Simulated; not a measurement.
# Ag2Se4Al2, PBEsol: a self-consistent calculation at fixed positions

Program: an electronic-structure code (development build), plane waves with its own PAW datasets. The cell matches entry 1509160 of the Crystallography Open Database, at 1.038 times its volume per atom.

## Input

Lengths are in Å, energies in eV and positions fractional. Keys for the starting density, mixing and convergence are left out.

```yaml
crystal:
  lattice:
    - [0.0, 6.029681, 0.0]
    - [6.029681, 0.0, 0.0]
    - [3.01484, 3.01484, -5.441493]
  atoms:
    - { symbol: Ag, position: [0.0, 0.0, 0.0] }
    - { symbol: Ag, position: [0.75, 0.25, 0.5] }
    - { symbol: Se, position: [0.375, 0.395, 0.75] }
    - { symbol: Se, position: [0.605, 0.125, 0.25] }
    - { symbol: Se, position: [0.875, 0.855, 0.75] }
    - { symbol: Se, position: [0.145, 0.625, 0.25] }
    - { symbol: Al, position: [0.5, 0.5, 0.0] }
    - { symbol: Al, position: [0.25, 0.75, 0.5] }
kpoints:
  mp_grid: { grid: [4, 4, 4], shift: [0.0, 0.0, 0.0] }
magnetization:
  spin_polarized: false
scf:
  occupations: { method: fermi_dirac, width: 0.0905 }
  lower_state_search: "off"
hamiltonian:
  pseudopotentials: { kind: paw }
  xc: pbesol
basis:
  ecutwfc: 420
```

## Result

- Free energy: -37794.8598 eV per cell, -4724.3575 eV per atom (its zero depends on the PAW datasets)
- Energy extrapolated to zero smearing: -37794.8594 eV per cell
- Valence electrons: 108
- k-points at the start of the run: 13
- Spin: not polarised

Electrons near each atom are the smooth valence density's integral over a sphere (radii in Å: Ag 1.40, Se 1.40, Al 1.40). The spheres may overlap, only waves up to 11 Å⁻¹ are summed, and the values aren't ionic charges.

| Atom | Electrons |
|---|---|
| Ag 1 | 18.11 |
| Ag 2 | 18.11 |
| Se 3 | 15.14 |
| Se 4 | 15.14 |
| Se 5 | 15.14 |
| Se 6 | 15.14 |
| Al 7 | 2.10 |
| Al 8 | 2.10 |

Long-wave Fourier components of the smooth valence density, as its integral over the cell times exp(-iG·r), in electrons:

| h k l | d, Å | Re | Im |
|---|---|---|---|
| 0 1 0 | 5.274 | 12.3 | -12.3 |
| 1 0 0 | 5.274 | 12.3 | 12.3 |
| 0 1 1 | 5.274 | 12.3 | 12.3 |
| 1 0 1 | 5.274 | 12.3 | -12.3 |
| 1 1 0 | 3.356 | 28.5 | 46.2 |
| 1 1 2 | 3.356 | 28.5 | -46.2 |
| 1 -1 1 | 3.356 | 28.5 | 46.2 |
| 1 -1 -1 | 3.356 | 28.5 | -46.2 |
| 0 1 -1 | 3.108 | 14.5 | 14.5 |
| 1 0 -1 | 3.108 | 14.5 | -14.5 |
| 0 1 2 | 3.108 | 14.5 | -14.5 |
| 1 0 2 | 3.108 | 14.5 | 14.5 |
| 0 2 1 | 3.015 | -16.7 | 0.00 |
| 2 0 1 | 3.015 | -16.7 | 0.00 |

This state isn't known to be the ground state.
